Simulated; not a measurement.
# SCH4, a composed functional: a self-consistent calculation at fixed positions

Program: an electronic-structure code (development build), plane waves with its own PAW datasets. The system is an isolated atom, molecule or cluster in a periodic box.

## Input

Lengths are in Å, energies in eV and positions fractional. Keys for the starting density, mixing and convergence are left out.

```yaml
crystal:
  lattice:
    - [12.073088, 0.0, 0.0]
    - [0.0, 11.871742, 0.0]
    - [0.0, 0.0, 12.826321]
  atoms:
    - { symbol: S, position: [0.407395323, 0.585695217, 0.492720721] }
    - { symbol: C, position: [0.51178528, 0.490556626, 0.535579428] }
    - { symbol: H, position: [0.430185869, 0.571246745, 0.383470792] }
    - { symbol: H, position: [0.487923807, 0.457948133, 0.616529208] }
    - { symbol: H, position: [0.592604677, 0.527863298, 0.543710858] }
    - { symbol: H, position: [0.514136481, 0.414304783, 0.489189606] }
kpoints:
  mp_grid: { grid: [1, 1, 1], shift: [0.0, 0.0, 0.0] }
magnetization:
  spin_polarized: false
scf:
  occupations: { method: fermi_dirac }
  lower_state_search: "off"
hamiltonian:
  pseudopotentials: { kind: paw }
  xc: { exchange: r2scan, correlation: pbe }
basis:
  ecutwfc: 500
```

## Result

- Free energy: -1222.3695 eV per cell, -203.7282 eV per atom (its zero depends on the PAW datasets)
- Energy extrapolated to zero smearing: -1222.3695 eV per cell
- Valence electrons: 14
- k-points at the start of the run: 1
- Spin: not polarised

Electrons near each atom are the smooth valence density's integral over a sphere (radii in Å: S 1.32, C 1.06, H 0.66). The spheres may overlap, only waves up to 11 Å⁻¹ are summed, and the values aren't ionic charges.

| Atom | Electrons |
|---|---|
| S 1 | 5.63 |
| C 2 | 4.52 |
| H 3 | 0.69 |
| H 4 | 0.82 |
| H 5 | 0.90 |
| H 6 | 0.89 |

Long-wave Fourier components of the smooth valence density, as its integral over the cell times exp(-iG·r), in electrons:

| h k l | d, Å | Re | Im |
|---|---|---|---|
| 0 0 1 | 12.826 | -12.9 | 0.82 |
| 1 0 0 | 12.073 | -12.2 | -2.80 |
| 0 1 0 | 11.872 | -12.3 | 2.61 |
| 1 0 1 | 8.791 | 10.7 | 1.73 |
| 1 0 -1 | 8.791 | 11.8 | 3.43 |
| 0 1 1 | 8.713 | 11.9 | -3.31 |
| 0 1 -1 | 8.713 | 10.8 | -1.58 |
| 1 1 0 | 8.465 | 12.4 | 0.24 |
| 1 -1 0 | 8.465 | 9.11 | 4.14 |
| 1 1 1 | 7.065 | -11.5 | 0.51 |
| 1 1 -1 | 7.065 | -11.5 | -0.88 |
| 1 -1 1 | 7.065 | -7.41 | -2.76 |
| 1 -1 -1 | 7.065 | -9.30 | -4.92 |
| 0 0 2 | 6.413 | 10.2 | -1.45 |

This state isn't known to be the ground state.
